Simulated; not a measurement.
# PdTm, r2SCAN: a self-consistent calculation at fixed positions

Program: an electronic-structure code (development build), plane waves with its own PAW datasets. The cell is a slab in vacuum. It was generated, and needn't be a real material.

## Input

Lengths are in Å, energies in eV and positions fractional. Keys for the starting density, mixing and convergence are left out.

```yaml
crystal:
  lattice:
    - [3.470936, 0.0, 0.0]
    - [-0.001122, 3.465922, 0.0]
    - [0.0, 0.0, 14.262687]
  atoms:
    - { symbol: Pd, position: [0.073314, 0.943111, 0.078818], spin: 1.0 }
    - { symbol: Tm, position: [0.543643, 0.531991, 0.178895], spin: 2.0 }
kpoints:
  mp_grid: { grid: [5, 5, 1], shift: [0.0, 0.0, 0.0] }
magnetization:
  spin_polarized: true
scf:
  occupations: { method: fermi_dirac }
hamiltonian:
  pseudopotentials: { kind: paw }
  xc: r2scan
basis:
  ecutwfc: 500
```

## Result

- Free energy: -19908.2730 eV per cell, -9954.1365 eV per atom (its zero depends on the PAW datasets)
- Energy extrapolated to zero smearing: -19908.2256 eV per cell
- Valence electrons: 41
- k-points at the start of the run: 13
- Spin: collinear
- Total spin moment of the cell: about 1.6 μB

Electrons near each atom are the smooth valence density's integral over a sphere (radii in Å: Pd 1.40, Tm 1.40). The spheres may overlap, only waves up to 11 Å⁻¹ are summed, and the values aren't ionic charges. The spin moments are the program's own, from other spheres that don't overlap.

| Atom | Electrons | Spin moment, μB |
|---|---|---|
| Pd 1 | 17.28 | 0.01 |
| Tm 2 | 20.85 | 1.51 |

Long-wave Fourier components of the smooth valence density, as its integral over the cell times exp(-iG·r), in electrons:

| h k l | d, Å | Re | Im |
|---|---|---|---|
| 0 0 1 | 14.263 | 25.2 | -28.6 |
| 0 0 2 | 7.131 | -4.05 | -30.4 |
| 0 0 3 | 4.754 | -17.6 | -10.7 |
| 0 0 4 | 3.566 | -9.26 | 4.89 |
| 1 0 0 | 3.471 | -4.62 | -1.20 |
| 0 1 0 | 3.466 | -4.39 | 7.91 |
| 1 0 1 | 3.373 | 4.37 | 5.94 |
| 1 0 -1 | 3.373 | 1.69 | -12.0 |
| 0 1 1 | 3.368 | 8.48 | 14.3 |
| 0 1 -1 | 3.368 | -1.78 | -3.60 |
| 1 0 2 | 3.121 | 14.3 | -2.63 |
| 1 0 -2 | 3.121 | 16.6 | -8.58 |
| 0 1 2 | 3.117 | 22.0 | 3.08 |
| 0 1 -2 | 3.117 | 9.81 | -2.49 |

This state isn't known to be the ground state. An open f shell has many self-consistent states, and a run often ends in a higher one.
